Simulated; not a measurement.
# AlTiCu2, a composed functional: a self-consistent calculation at fixed positions

Program: an electronic-structure code (development build), plane waves with its own PAW datasets. The cell is strained, with displaced atoms. It was generated, and needn't be a real material.

## Input

Lengths are in Å, energies in eV and positions fractional. Keys for the starting density, mixing and convergence are left out.

```yaml
crystal:
  lattice:
    - [0.006349, 3.019001, 3.041579]
    - [3.038888, 0.00645, 3.041478]
    - [3.062519, 3.042531, -0.017181]
  atoms:
    - { symbol: Al, position: [0.993747, 0.024908, 0.022542] }
    - { symbol: Ti, position: [0.529422, 0.460323, 0.508409] }
    - { symbol: Cu, position: [0.254398, 0.246035, 0.266076] }
    - { symbol: Cu, position: [0.772619, 0.792631, 0.720783] }
kpoints:
  mp_grid: { grid: [3, 3, 3], shift: [0, 0, 0] }
magnetization:
  spin_polarized: false
scf:
  occupations: { method: fermi_dirac }
hamiltonian:
  pseudopotentials: { kind: paw }
  xc:
    exchange: pbe
    correlation: pbe
    exx: { coeff: 0.363, omega: 0.205 }
basis:
  ecutwfc: 420
```

## Result

The hybrid ran on the mesh above. Its free energy and density were then corrected to a 5×5×5 mesh, by adding the change that a PBE run showed between the two meshes.

- Free energy: -16285.1388 eV per cell, -4071.2847 eV per atom (its zero depends on the PAW datasets)
- Valence electrons: 53
- k-points at the start of the run: 14
- Spin: not polarised

Electrons near each atom are the smooth valence density's integral over a sphere (radii in Å: Al 1.40, Ti 1.40, Cu 1.40). The spheres may overlap, only waves up to 11 Å⁻¹ are summed, and the values aren't ionic charges.

| Atom | Electrons |
|---|---|
| Al 1 | 2.31 |
| Ti 2 | 10.88 |
| Cu 3 | 18.82 |
| Cu 4 | 18.85 |

Long-wave Fourier components of the smooth valence density, as the integral over the cell of the density times exp(-iG·r), in electrons:

| h k l | d, Å | Re | Im |
|---|---|---|---|
| 0 0 1 | 3.537 | -11.7 | 0.10 |
| 1 1 1 | 3.510 | -9.10 | -0.04 |
| 1 0 0 | 3.501 | -5.24 | 1.38 |
| 0 1 0 | 3.501 | -2.39 | -2.74 |
| 1 1 0 | 3.050 | -20.5 | 6.37 |
| 0 1 1 | 3.047 | -21.8 | 3.65 |
| 1 0 1 | 3.027 | -21.7 | -0.51 |
| 1 0 -1 | 2.162 | 28.6 | -3.68 |
| 1 1 2 | 2.158 | 29.0 | -3.15 |
| 0 1 -1 | 2.155 | 27.6 | -2.22 |
| 1 2 1 | 2.150 | 27.5 | -5.32 |
| 2 1 1 | 2.143 | 28.1 | -6.76 |
| 1 -1 0 | 2.137 | 28.4 | -1.26 |
| 0 1 2 | 1.845 | -1.50 | -0.66 |

This state isn't known to be the ground state.
